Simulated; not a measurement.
# Cd2H8, HSE06: a self-consistent calculation at fixed positions

Program: an electronic-structure code (development build), plane waves with its own PAW datasets. The cell is a known structure type with other elements put in, at an estimated volume. It was generated, and needn't be a real material.

## Input

Lengths are in Å, energies in eV and positions fractional. Keys for the starting density, mixing and convergence are left out.

```yaml
crystal:
  lattice:
    - [4.277777, 0.0, 0.0]
    - [0.0, 4.212839, 0.0]
    - [1.023022, 0.0, 6.133058]
  atoms:
    - { symbol: Cd, position: [0.0, 0.0, 0.0] }
    - { symbol: Cd, position: [0.0, 0.5, 0.5] }
    - { symbol: H, position: [0.259, 0.295, 0.75] }
    - { symbol: H, position: [0.741, 0.795, 0.75] }
    - { symbol: H, position: [0.741, 0.705, 0.25] }
    - { symbol: H, position: [0.259, 0.205, 0.25] }
    - { symbol: H, position: [0.398, 0.897, 0.403] }
    - { symbol: H, position: [0.602, 0.397, 0.097] }
    - { symbol: H, position: [0.602, 0.103, 0.597] }
    - { symbol: H, position: [0.398, 0.603, 0.903] }
kpoints:
  mp_grid: { grid: [3, 3, 2], shift: [0, 0, 0] }
magnetization:
  spin_polarized: false
scf:
  occupations: { method: methfessel_paxton, width: 0.0255 }
hamiltonian:
  pseudopotentials: { kind: paw }
  xc: hse06
basis:
  ecutwfc: 420
```

## Result

The hybrid ran on the mesh above. Its free energy and density were then corrected to a 4×4×3 mesh, by adding the change that a PBE run showed between the two meshes.

- Free energy: -16633.4304 eV per cell, -1663.3430 eV per atom (its zero depends on the PAW datasets)
- Valence electrons: 48
- k-points at the start of the run: 8
- Spin: not polarised

Electrons near each atom are the smooth valence density's integral over a sphere (radii in Å: Cd 1.40, H 0.66). The spheres may overlap, only waves up to 11 Å⁻¹ are summed, and the values aren't ionic charges.

| Atom | Electrons |
|---|---|
| Cd 1 | 18.52 |
| Cd 2 | 18.52 |
| H 3 | 0.53 |
| H 4 | 0.53 |
| H 5 | 0.53 |
| H 6 | 0.53 |
| H 7 | 0.47 |
| H 8 | 0.47 |
| H 9 | 0.47 |
| H 10 | 0.47 |

Long-wave Fourier components of the smooth valence density, as its integral over the cell times exp(-iG·r), in electrons:

| h k l | d, Å | Re | Im |
|---|---|---|---|
| 1 0 0 | 4.220 | 29.3 | 0.00 |
| 0 1 1 | 3.473 | 27.4 | 0.00 |
| 0 1 -1 | 3.473 | 27.4 | 0.00 |
| 0 0 2 | 3.067 | 25.4 | 0.00 |
| 1 1 0 | 2.981 | -1.64 | 0.00 |
| 1 -1 0 | 2.981 | 1.64 | 0.00 |
| 1 1 1 | 2.813 | 25.6 | 0.00 |
| 1 -1 1 | 2.813 | 25.6 | 0.00 |
| 1 0 2 | 2.701 | 25.6 | 0.00 |
| 1 1 -1 | 2.567 | 26.2 | 0.00 |
| 1 -1 -1 | 2.567 | 26.2 | 0.00 |
| 0 1 2 | 2.479 | -1.09 | 0.00 |
| 0 1 -2 | 2.479 | 1.09 | 0.00 |
| 1 0 -2 | 2.307 | 20.3 | 0.00 |

This state isn't known to be the ground state.
